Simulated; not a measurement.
# Lu2Zn4, PBE: a self-consistent calculation at fixed positions

Program: an electronic-structure code (development build), plane waves with its own PAW datasets. The cell is a known structure type with other elements put in, then strained and with its atoms displaced. It was generated, and needn't be a real material.

## Input

Lengths are in Å, energies in eV and positions fractional. Keys for the starting density, mixing and convergence are left out.

```yaml
crystal:
  lattice:
    - [-2.296719, 3.63313, 3.823604]
    - [4.707957, 0.030024, 0.040134]
    - [2.344811, 3.877229, -4.030777]
  atoms:
    - { symbol: Lu, position: [0.811046, 0.635044, 0.668656] }
    - { symbol: Lu, position: [0.188725, 0.431048, 0.286889] }
    - { symbol: Zn, position: [0.214685, 0.142394, 0.910586] }
    - { symbol: Zn, position: [0.591838, 0.137715, 0.317728] }
    - { symbol: Zn, position: [0.763254, 0.804867, 0.116742] }
    - { symbol: Zn, position: [0.388634, 0.800752, 0.740047] }
kpoints:
  mp_grid: { grid: [4, 5, 3], shift: [0.5, 0.0, 0.5] }
magnetization:
  spin_polarized: false
scf:
  occupations: { method: fermi_dirac, width: 0.0517 }
  lower_state_search: "off"
hamiltonian:
  pseudopotentials: { kind: paw }
  xc: pbe
basis:
  ecutwfc: 420
```

## Result

- Free energy: -42741.9406 eV per cell, -7123.6568 eV per atom (its zero depends on the PAW datasets)
- Energy extrapolated to zero smearing: -42741.9208 eV per cell
- Valence electrons: 98
- k-points at the start of the run: 30
- Spin: not polarised

Electrons near each atom are the smooth valence density's integral over a sphere (radii in Å: Lu 1.40, Zn 1.40). The spheres may overlap, only waves up to 11 Å⁻¹ are summed, and the values aren't ionic charges.

| Atom | Electrons |
|---|---|
| Lu 1 | 22.68 |
| Lu 2 | 22.67 |
| Zn 3 | 11.14 |
| Zn 4 | 11.17 |
| Zn 5 | 11.14 |
| Zn 6 | 11.19 |

Long-wave Fourier components of the smooth valence density, as its integral over the cell times exp(-iG·r), in electrons:

| h k l | d, Å | Re | Im |
|---|---|---|---|
| 0 0 1 | 5.590 | -3.83 | -2.75 |
| 1 0 0 | 5.292 | 2.45 | -0.81 |
| 0 1 0 | 4.073 | -12.2 | 10.0 |
| 0 1 1 | 4.012 | -11.5 | 1.93 |
| 1 -1 -1 | 4.011 | -16.7 | -2.22 |
| 1 -1 0 | 3.963 | 10.3 | 2.67 |
| 1 0 -1 | 3.942 | 12.0 | -7.19 |
| 1 0 1 | 3.751 | -9.85 | -7.36 |
| 0 1 -1 | 2.858 | 35.4 | -5.76 |
| 1 -1 -2 | 2.832 | 23.8 | 1.10 |
| 0 1 2 | 2.795 | 47.8 | 2.30 |
| 0 0 2 | 2.795 | -32.2 | -2.31 |
| 1 1 0 | 2.792 | -37.8 | 3.29 |
| 1 -1 1 | 2.782 | 37.3 | 7.06 |

This state isn't known to be the ground state.
